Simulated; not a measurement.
# ScNi2In, r2SCAN: a self-consistent calculation at fixed positions

Program: an electronic-structure code (development build), plane waves with its own PAW datasets. The cell is a known structure type with other elements put in, at an estimated volume. It was generated, and needn't be a real material.

## Input

Lengths are in Å, energies in eV and positions fractional. Keys for the starting density, mixing and convergence are left out.

```yaml
crystal:
  lattice:
    - [0.0, 3.121488, 3.121488]
    - [3.121488, 0.0, 3.121488]
    - [3.121488, 3.121488, 0.0]
  atoms:
    - { symbol: Sc, position: [0.5, 0.5, 0.5] }
    - { symbol: Ni, position: [0.25, 0.25, 0.25] }
    - { symbol: Ni, position: [0.75, 0.75, 0.75] }
    - { symbol: In, position: [0.0, 0.0, 0.0] }
kpoints:
  mp_grid: { grid: [5, 5, 5], shift: [0.0, 0.0, 0.0] }
magnetization:
  spin_polarized: false
scf:
  occupations: { method: fermi_dirac }
  lower_state_search: "off"
hamiltonian:
  pseudopotentials: { kind: paw }
  xc: r2scan
basis:
  ecutwfc: 500
```

## Result

- Free energy: -19444.8632 eV per cell, -4861.2158 eV per atom (its zero depends on the PAW datasets)
- Energy extrapolated to zero smearing: -19444.8163 eV per cell
- Valence electrons: 60
- k-points at the start of the run: 10
- Spin: not polarised

Electrons near each atom are the smooth valence density's integral over a sphere (radii in Å: Sc 1.40, Ni 1.38, In 1.40). The spheres may overlap, only waves up to 11 Å⁻¹ are summed, and the values aren't ionic charges.

| Atom | Electrons |
|---|---|
| Sc 1 | 9.58 |
| Ni 2 | 17.69 |
| Ni 3 | 17.69 |
| In 4 | 11.63 |

Long-wave Fourier components of the smooth valence density, as its integral over the cell times exp(-iG·r), in electrons:

| h k l | d, Å | Re | Im |
|---|---|---|---|
| 0 0 1 | 3.604 | 1.49 | 0.00 |
| 0 1 0 | 3.604 | 1.49 | 0.00 |
| 1 0 0 | 3.604 | 1.49 | 0.00 |
| 1 1 1 | 3.604 | 1.49 | 0.00 |
| 0 1 1 | 3.122 | -13.5 | 0.00 |
| 1 0 1 | 3.122 | -13.5 | 0.00 |
| 1 1 0 | 3.122 | -13.5 | 0.00 |
| 0 1 -1 | 2.207 | 32.6 | 0.00 |
| 1 0 -1 | 2.207 | 32.6 | 0.00 |
| 1 1 2 | 2.207 | 32.6 | 0.00 |
| 1 2 1 | 2.207 | 32.6 | 0.00 |
| 1 -1 0 | 2.207 | 32.6 | 0.00 |
| 2 1 1 | 2.207 | 32.6 | 0.00 |
| 0 1 2 | 1.882 | 0.60 | 0.00 |

This state isn't known to be the ground state.
